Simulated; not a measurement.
# Ca2, PBE: a self-consistent calculation at fixed positions

Program: an electronic-structure code (development build), plane waves with its own PAW datasets. The cell is strained, with displaced atoms. It was generated, and needn't be a real material.

## Input

Lengths are in Å, energies in eV and positions fractional. Keys for the starting density, mixing and convergence are left out.

```yaml
crystal:
  lattice:
    - [0.002258, 4.335398, 4.33206]
    - [2.167461, -2.167667, 2.167127]
    - [2.168526, 2.169328, -2.16653]
  atoms:
    - { symbol: Ca, position: [0.002407, 0.032727, 0.010575] }
    - { symbol: Ca, position: [0.503789, 0.510861, 0.513277] }
kpoints:
  mp_grid: { grid: [3, 5, 5], shift: [0.5, 0.0, 0.0] }
magnetization:
  spin_polarized: false
scf:
  occupations: { method: gaussian, width: 0.0393 }
  lower_state_search: "off"
hamiltonian:
  pseudopotentials: { kind: paw }
  xc: pbe
basis:
  ecutwfc: 420
```

## Result

- Free energy: -3633.6925 eV per cell, -1816.8463 eV per atom (its zero depends on the PAW datasets)
- Energy extrapolated to zero smearing: -3633.6908 eV per cell
- Valence electrons: 20
- k-points at the start of the run: 38
- Spin: not polarised

Electrons near each atom are the smooth valence density's integral over a sphere (radii in Å: Ca 1.40). The spheres may overlap, only waves up to 11 Å⁻¹ are summed, and the values aren't ionic charges.

| Atom | Electrons |
|---|---|
| Ca 1 | 8.35 |
| Ca 2 | 8.35 |

Long-wave Fourier components of the smooth valence density, as its integral over the cell times exp(-iG·r), in electrons:

| h k l | d, Å | Re | Im |
|---|---|---|---|
| 1 0 0 | 6.129 | 0.00 | 0.07 |
| 0 0 1 | 3.541 | 0.01 | 0.10 |
| 0 1 0 | 3.540 | -0.12 | -0.84 |
| 1 0 1 | 3.067 | 11.2 | -1.06 |
| 0 1 -1 | 3.066 | 11.2 | -0.69 |
| 1 1 0 | 3.065 | 11.1 | -1.75 |
| 1 -1 0 | 3.065 | 11.2 | 1.32 |
| 1 0 -1 | 3.064 | 11.2 | 0.62 |
| 2 0 0 | 3.064 | 11.2 | -0.44 |
| 1 -1 1 | 2.743 | -0.04 | 0.84 |
| 1 1 -1 | 2.741 | -0.06 | -0.75 |
| 2 0 1 | 2.318 | 0.02 | 0.15 |
| 2 1 0 | 2.317 | -0.09 | -0.52 |
| 2 -1 0 | 2.317 | -0.07 | 0.68 |

This state isn't known to be the ground state.
